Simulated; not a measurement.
# AgO2Fe, Hartree-Fock: a self-consistent calculation at fixed positions

Program: an electronic-structure code (development build), plane waves with its own PAW datasets. The cell matches entry 4331398 of the Crystallography Open Database, at 0.985 times its volume per atom.

## Input

Lengths are in Å, energies in eV and positions fractional. Keys for the starting density, mixing and convergence are left out.

```yaml
crystal:
  lattice:
    - [3.024182, 0.0, 0.0]
    - [-1.512091, 2.61902, 0.0]
    - [-1.512091, 0.873003, 6.166252]
  atoms:
    - { symbol: Ag, position: [0.0, 0.0, 0.0], spin: 0.0 }
    - { symbol: O, position: [0.1112, 0.8888, 0.3336], spin: 0.0 }
    - { symbol: O, position: [0.8888, 0.1112, 0.6664], spin: 0.0 }
    - { symbol: Fe, position: [0.5, 0.5, 0.5], spin: 4.0 }
kpoints:
  mp_grid: { grid: [7, 7, 3], shift: [0, 0, 0] }
magnetization:
  spin_polarized: true
scf:
  occupations: { method: fermi_dirac }
hamiltonian:
  pseudopotentials: { kind: paw }
  xc: hf
basis:
  ecutwfc: 420
```

## Result

- Free energy: -13102.3634 eV per cell, -3275.5908 eV per atom (its zero depends on the PAW datasets)
- Energy extrapolated to zero smearing: -13102.3634 eV per cell
- Valence electrons: 47
- k-points at the start of the run: 44
- Spin: collinear
- Total spin moment of the cell: about 5.0 μB

Electrons near each atom are the smooth valence density's integral over a sphere (radii in Å: Ag 1.40, O 0.95, Fe 1.40). The spheres may overlap, only waves up to 11 Å⁻¹ are summed, and the values aren't ionic charges. The spin moments are the program's own, from other spheres that don't overlap.

| Atom | Electrons | Spin moment, μB |
|---|---|---|
| Ag 1 | 18.24 | 0.00 |
| O 2 | 5.93 | 0.17 |
| O 3 | 5.93 | 0.17 |
| Fe 4 | 15.52 | 4.46 |

Long-wave Fourier components of the smooth valence density, as its integral over the cell times exp(-iG·r), in electrons:

| h k l | d, Å | Re | Im |
|---|---|---|---|
| 0 0 1 | 6.166 | -2.98 | 0.00 |
| 0 0 2 | 3.083 | 19.5 | 0.00 |
| 0 1 0 | 2.593 | 7.59 | 0.00 |
| 1 0 0 | 2.593 | 7.59 | 0.00 |
| 1 -1 -1 | 2.593 | 7.59 | 0.00 |
| 1 0 -1 | 2.520 | 22.3 | 0.00 |
| 1 -1 0 | 2.520 | 22.3 | 0.00 |
| 0 1 1 | 2.520 | 22.3 | 0.00 |
| 0 1 -1 | 2.279 | 12.3 | 0.00 |
| 1 0 1 | 2.279 | 12.3 | 0.00 |
| 1 -1 -2 | 2.279 | 12.3 | 0.00 |
| 0 1 2 | 2.138 | -5.87 | 0.00 |
| 1 0 -2 | 2.138 | -5.87 | 0.00 |
| 1 -1 1 | 2.138 | -5.87 | 0.00 |

This state isn't known to be the ground state. A hybrid can settle in a wrong state on a partly filled d or f shell, so these values are doubtful.
